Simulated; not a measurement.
# O2Pa, a composed functional: a self-consistent calculation at fixed positions

Program: an electronic-structure code (development build), plane waves with its own PAW datasets. The cell is a crystal's, with a point defect. It was generated, and needn't be a real material.

## Input

Lengths are in Å, energies in eV and positions fractional. Keys for the starting density, mixing and convergence are left out.

```yaml
crystal:
  lattice:
    - [0.001804, 2.728204, 2.734581]
    - [2.722278, -0.03702, 2.773405]
    - [2.703585, 2.748335, -0.018327]
  atoms:
    - { symbol: O, position: [0.996785, 0.998379, 0.017393] }
    - { symbol: O, position: [0.22948, 0.267121, 0.240142] }
    - { symbol: Pa, position: [0.734647, 0.79462, 0.732525] }
kpoints:
  mp_grid: { grid: [6, 6, 6], shift: [0.5, 0.0, 0.5] }
magnetization:
  spin_polarized: false
scf:
  occupations: { method: fermi_dirac }
  lower_state_search: "off"
hamiltonian:
  pseudopotentials: { kind: paw }
  xc:
    exchange: { pbe: { weight: 1.0, kappa: 1.276, mu: 0.1163 } }
    correlation: lyp
basis:
  ecutwfc: 420
```

## Result

- Free energy: -14541.3996 eV per cell, -4847.1332 eV per atom (its zero depends on the PAW datasets)
- Energy extrapolated to zero smearing: -14541.3285 eV per cell
- Valence electrons: 25
- k-points at the start of the run: 108
- Spin: not polarised

Electrons near each atom are the smooth valence density's integral over a sphere (radii in Å: O 0.95, Pa 1.40). The spheres may overlap, only waves up to 11 Å⁻¹ are summed, and the values aren't ionic charges.

| Atom | Electrons |
|---|---|
| O 1 | 5.74 |
| O 2 | 5.54 |
| Pa 3 | 9.62 |

Long-wave Fourier components of the smooth valence density, as the integral over the cell of the density times exp(-iG·r), in electrons:

| h k l | d, Å | Re | Im |
|---|---|---|---|
| 0 1 0 | 3.204 | 5.64 | 0.45 |
| 0 0 1 | 3.175 | 4.35 | -0.03 |
| 1 1 1 | 3.148 | 3.86 | -0.83 |
| 1 0 0 | 3.145 | 4.74 | 0.56 |
| 1 1 0 | 2.763 | -3.95 | 0.79 |
| 1 0 1 | 2.756 | -3.86 | -1.99 |
| 0 1 1 | 2.712 | -3.84 | 0.45 |
| 0 1 -1 | 1.972 | 7.33 | -0.74 |
| 1 2 1 | 1.942 | 7.19 | -0.78 |
| 1 -1 0 | 1.939 | 7.07 | 1.24 |
| 2 1 1 | 1.931 | 7.13 | 0.46 |
| 1 0 -1 | 1.928 | 7.12 | 0.54 |
| 1 1 2 | 1.927 | 7.07 | -0.08 |
| 1 2 0 | 1.677 | 2.16 | 1.68 |

This state isn't known to be the ground state.
